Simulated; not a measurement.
# Se4SnCdCu2, r2SCAN: a self-consistent calculation at fixed positions

Program: an electronic-structure code (development build), plane waves with its own PAW datasets. The cell is strained, with displaced atoms. It was generated, and needn't be a real material.

## Input

Lengths are in Å, energies in eV and positions fractional. Keys for the starting density, mixing and convergence are left out.

```yaml
crystal:
  lattice:
    - [-0.074109, 5.606678, -0.02949]
    - [5.657853, -0.074109, 0.136055]
    - [2.65889, 2.795108, -5.554448]
  atoms:
    - { symbol: Se, position: [0.404462, 0.392731, 0.719282] }
    - { symbol: Se, position: [0.596636, 0.130485, 0.270919] }
    - { symbol: Se, position: [0.878052, 0.872723, 0.731959] }
    - { symbol: Se, position: [0.123204, 0.594692, 0.276322] }
    - { symbol: Sn, position: [0.50356, 0.497051, 0.994392] }
    - { symbol: Cd, position: [0.994821, 0.997059, 0.997512] }
    - { symbol: Cu, position: [0.752295, 0.2569, 0.504613] }
    - { symbol: Cu, position: [0.250707, 0.752303, 0.495831] }
kpoints:
  mp_grid: { grid: [4, 4, 3], shift: [0.0, 0.0, 0.0] }
magnetization:
  spin_polarized: false
scf:
  occupations: { method: gaussian, width: 0.2949 }
  lower_state_search: "off"
hamiltonian:
  pseudopotentials: { kind: paw }
  xc: r2scan
basis:
  ecutwfc: 500
```

## Result

- Free energy: -49484.5926 eV per cell, -6185.5741 eV per atom (its zero depends on the PAW datasets)
- Energy extrapolated to zero smearing: -49484.5886 eV per cell
- Valence electrons: 136
- k-points at the start of the run: 26
- Spin: not polarised

Electrons near each atom are the smooth valence density's integral over a sphere (radii in Å: Se 1.40, Sn 1.40, Cd 1.40, Cu 1.40). The spheres may overlap, only waves up to 11 Å⁻¹ are summed, and the values aren't ionic charges.

| Atom | Electrons |
|---|---|
| Se 1 | 15.32 |
| Se 2 | 15.25 |
| Se 3 | 15.30 |
| Se 4 | 15.30 |
| Sn 5 | 12.50 |
| Cd 6 | 18.81 |
| Cu 7 | 18.81 |
| Cu 8 | 18.73 |

Long-wave Fourier components of the smooth valence density, as its integral over the cell times exp(-iG·r), in electrons:

| h k l | d, Å | Re | Im |
|---|---|---|---|
| 0 0 1 | 5.603 | -14.3 | 0.67 |
| 0 1 0 | 5.145 | 2.27 | -0.95 |
| 1 0 1 | 5.032 | 2.17 | 1.86 |
| 1 0 0 | 4.994 | 3.22 | 0.80 |
| 0 1 1 | 4.952 | 5.28 | 1.42 |
| 1 -1 0 | 4.032 | -6.46 | -2.60 |
| 1 1 1 | 3.929 | -6.82 | 3.18 |
| 1 -1 1 | 3.338 | 54.3 | 46.7 |
| 1 1 0 | 3.258 | 52.5 | 44.6 |
| 1 -1 -1 | 3.211 | 51.6 | -44.4 |
| 0 1 -1 | 3.187 | 9.56 | -0.09 |
| 1 1 2 | 3.178 | 52.9 | -44.3 |
| 1 0 2 | 3.122 | 9.53 | 1.87 |
| 1 0 -1 | 3.095 | 9.77 | 1.33 |

This state isn't known to be the ground state.
